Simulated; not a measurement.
# Zr2S2Ge2, PBE: a self-consistent calculation at fixed positions

Program: an electronic-structure code (development build), plane waves with its own PAW datasets. The cell is disordered. It was generated, and needn't be a real material.

## Input

Lengths are in Å, energies in eV and positions fractional. Keys for the starting density, mixing and convergence are left out.

```yaml
crystal:
  lattice:
    - [4.492542, 1.182497, 0.249878]
    - [-0.458648, 5.1439, 0.555295]
    - [0.059146, 0.723931, 5.112835]
  atoms:
    - { symbol: Zr, position: [0.675309, 0.340881, 0.368591] }
    - { symbol: Zr, position: [0.92572, 0.656848, 0.730951] }
    - { symbol: S, position: [0.473564, 0.8444, 0.060517] }
    - { symbol: S, position: [0.222669, 0.258363, 0.108623] }
    - { symbol: Ge, position: [0.95382, 0.887052, 0.171148] }
    - { symbol: Ge, position: [0.197175, 0.121665, 0.690253] }
kpoints:
  mp_grid: { grid: [4, 4, 4], shift: [0.5, 0.0, 0.0] }
magnetization:
  spin_polarized: false
scf:
  occupations: { method: methfessel_paxton, width: 0.0286 }
  lower_state_search: "off"
hamiltonian:
  pseudopotentials: { kind: paw }
  xc: pbe
basis:
  ecutwfc: 420
```

## Result

- Free energy: -18761.3922 eV per cell, -3126.8987 eV per atom (its zero depends on the PAW datasets)
- Energy extrapolated to zero smearing: -18761.3923 eV per cell
- Valence electrons: 64
- k-points at the start of the run: 32
- Spin: not polarised

Electrons near each atom are the smooth valence density's integral over a sphere (radii in Å: Zr 1.40, S 1.32, Ge 1.40). The spheres may overlap, only waves up to 11 Å⁻¹ are summed, and the values aren't ionic charges.

| Atom | Electrons |
|---|---|
| Zr 1 | 9.95 |
| Zr 2 | 9.96 |
| S 3 | 5.56 |
| S 4 | 5.54 |
| Ge 5 | 13.20 |
| Ge 6 | 13.10 |

Long-wave Fourier components of the smooth valence density, as its integral over the cell times exp(-iG·r), in electrons:

| h k l | d, Å | Re | Im |
|---|---|---|---|
| 0 0 1 | 4.999 | 1.64 | -1.52 |
| 0 1 0 | 4.978 | 10.1 | -1.31 |
| 1 0 0 | 4.574 | 15.4 | -1.00 |
| 0 1 1 | 4.023 | 7.30 | 8.20 |
| 1 1 0 | 3.659 | -2.64 | -1.37 |
| 1 0 1 | 3.482 | 13.4 | 1.18 |
| 1 1 1 | 3.318 | 8.22 | -12.0 |
| 1 0 -1 | 3.277 | -8.52 | -5.28 |
| 0 1 -1 | 3.179 | 2.70 | 9.98 |
| 1 -1 0 | 3.137 | 14.8 | -17.4 |
| 1 -1 -1 | 2.791 | -0.29 | 4.76 |
| 1 1 -1 | 2.686 | -12.1 | 19.1 |
| 1 -1 1 | 2.541 | 5.97 | 5.55 |
| 0 0 2 | 2.500 | -14.1 | -12.5 |

This state isn't known to be the ground state.
